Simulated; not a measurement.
# Lu2Zn2, a composed functional: a self-consistent calculation at fixed positions

Program: an electronic-structure code (development build), plane waves with its own PAW datasets. The cell is a known structure type with other elements put in, at an estimated volume, with no exact symmetry. It was generated, and needn't be a real material.

## Input

Lengths are in Å, energies in eV and positions fractional. Keys for the starting density, mixing and convergence are left out.

```yaml
crystal:
  lattice:
    - [7.06719761, 0.08142062, -0.10728645]
    - [0.04070981, 3.52744032, 0.00335881]
    - [-0.05364322, 0.00335881, 3.43068277]
  atoms:
    - { symbol: Lu, position: [0.991797, 0.089354, 0.057214] }
    - { symbol: Lu, position: [0.506301, 0.051339, 0.994423] }
    - { symbol: Zn, position: [0.212407, 0.513578, 0.484091] }
    - { symbol: Zn, position: [0.737761, 0.438952, 0.465975] }
kpoints:
  mp_grid: { grid: [3, 5, 5], shift: [0.0, 0.0, 0.5] }
magnetization:
  spin_polarized: false
scf:
  occupations: { method: fermi_dirac }
  lower_state_search: "off"
hamiltonian:
  pseudopotentials: { kind: paw }
  xc: { exchange: { slater: 0.3, b88: 0.7 }, correlation: pbesol }
basis:
  ecutwfc: 420
```

## Result

- Free energy: -35946.9813 eV per cell, -8986.7453 eV per atom (its zero depends on the PAW datasets)
- Energy extrapolated to zero smearing: -35946.9311 eV per cell
- Valence electrons: 74
- k-points at the start of the run: 38
- Spin: not polarised

Electrons near each atom are the smooth valence density's integral over a sphere (radii in Å: Lu 1.40, Zn 1.40). The spheres may overlap, only waves up to 11 Å⁻¹ are summed, and the values aren't ionic charges.

| Atom | Electrons |
|---|---|
| Lu 1 | 22.97 |
| Lu 2 | 22.87 |
| Zn 3 | 11.33 |
| Zn 4 | 11.44 |

Long-wave Fourier components of the smooth valence density, as its integral over the cell times exp(-iG·r), in electrons:

| h k l | d, Å | Re | Im |
|---|---|---|---|
| 1 0 0 | 7.063 | 1.76 | 2.38 |
| 2 0 0 | 3.532 | 19.9 | -5.20 |
| 0 1 0 | 3.527 | 15.8 | -18.6 |
| 0 0 1 | 3.429 | 17.8 | -8.74 |
| 1 1 0 | 3.185 | 1.50 | -1.56 |
| 1 -1 0 | 3.127 | -7.87 | 5.18 |
| 1 0 -1 | 3.123 | -3.76 | 8.34 |
| 1 0 1 | 3.048 | -1.17 | -5.30 |
| 2 1 0 | 2.525 | 41.3 | -5.99 |
| 2 0 -1 | 2.499 | 43.2 | 7.32 |
| 2 -1 0 | 2.467 | 40.0 | 15.1 |
| 0 1 1 | 2.462 | 37.1 | -11.9 |
| 0 1 -1 | 2.456 | 43.3 | -8.38 |
| 2 0 1 | 2.423 | 42.2 | 2.20 |

This state isn't known to be the ground state.
